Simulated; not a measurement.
# Sb8Lu2Cr2, PBE: a self-consistent calculation at fixed positions

Program: an electronic-structure code (development build), plane waves with its own PAW datasets. The cell is a known structure type with other elements put in, at an estimated volume. It was generated, and needn't be a real material.

## Input

Lengths are in Å, energies in eV and positions fractional. Keys for the starting density, mixing and convergence are left out.

```yaml
crystal:
  lattice:
    - [-4.61168, 4.573748, 4.029836]
    - [4.61168, -4.573748, 4.029836]
    - [4.61168, 4.573748, -4.029836]
  atoms:
    - { symbol: Sb, position: [0.785, 0.34, 0.055] }
    - { symbol: Sb, position: [0.785, 0.73, 0.445] }
    - { symbol: Sb, position: [0.215, 0.27, 0.555] }
    - { symbol: Sb, position: [0.215, 0.66, 0.945] }
    - { symbol: Lu, position: [0.125, 0.875, 0.25] }
    - { symbol: Lu, position: [0.875, 0.125, 0.75] }
    - { symbol: Sb, position: [0.634, 0.188, 0.446] }
    - { symbol: Sb, position: [0.242, 0.188, 0.054] }
    - { symbol: Sb, position: [0.366, 0.812, 0.554] }
    - { symbol: Sb, position: [0.758, 0.812, 0.946] }
    - { symbol: Cr, position: [0.625, 0.375, 0.25] }
    - { symbol: Cr, position: [0.375, 0.625, 0.75] }
kpoints:
  mp_grid: { grid: [3, 3, 3], shift: [0.5, 0.5, 0.5] }
magnetization:
  spin_polarized: false
scf:
  occupations: { method: methfessel_paxton, width: 0.126 }
  lower_state_search: "off"
hamiltonian:
  pseudopotentials: { kind: paw }
  xc: pbe
basis:
  ecutwfc: 420
```

## Result

- Free energy: -88090.6077 eV per cell, -7340.8840 eV per atom (its zero depends on the PAW datasets)
- Energy extrapolated to zero smearing: -88090.6072 eV per cell
- Valence electrons: 198
- k-points at the start of the run: 8
- Spin: not polarised

Electrons near each atom are the smooth valence density's integral over a sphere (radii in Å: Sb 1.40, Lu 1.40, Cr 1.40). The spheres may overlap, only waves up to 11 Å⁻¹ are summed, and the values aren't ionic charges.

| Atom | Electrons |
|---|---|
| Sb 1 | 13.28 |
| Sb 2 | 13.28 |
| Sb 3 | 13.28 |
| Sb 4 | 13.28 |
| Lu 5 | 23.05 |
| Lu 6 | 23.05 |
| Sb 7 | 13.24 |
| Sb 8 | 13.24 |
| Sb 9 | 13.24 |
| Sb 10 | 13.24 |
| Cr 11 | 14.33 |
| Cr 12 | 14.33 |

Long-wave Fourier components of the smooth valence density, as its integral over the cell times exp(-iG·r), in electrons:

| h k l | d, Å | Re | Im |
|---|---|---|---|
| 1 0 -1 | 6.069 | 16.3 | 0.00 |
| 0 1 0 | 6.069 | 16.3 | 0.00 |
| 0 1 -1 | 6.047 | -9.10 | 0.00 |
| 1 0 0 | 6.047 | 9.10 | 0.00 |
| 1 -1 -1 | 4.612 | 75.7 | 0.00 |
| 1 -1 1 | 4.574 | -75.0 | 0.00 |
| 1 1 -1 | 4.030 | 8.52 | 0.00 |
| 1 0 -2 | 3.667 | 7.62 | 0.00 |
| 2 -1 -1 | 3.667 | -7.62 | 0.00 |
| 1 -2 0 | 3.667 | 7.62 | 0.00 |
| 0 1 1 | 3.667 | -7.62 | 0.00 |
| 1 -2 1 | 3.653 | 13.7 | 0.00 |
| 0 1 -2 | 3.653 | 13.7 | 0.00 |
| 1 0 1 | 3.653 | 13.7 | 0.00 |

This state isn't known to be the ground state.
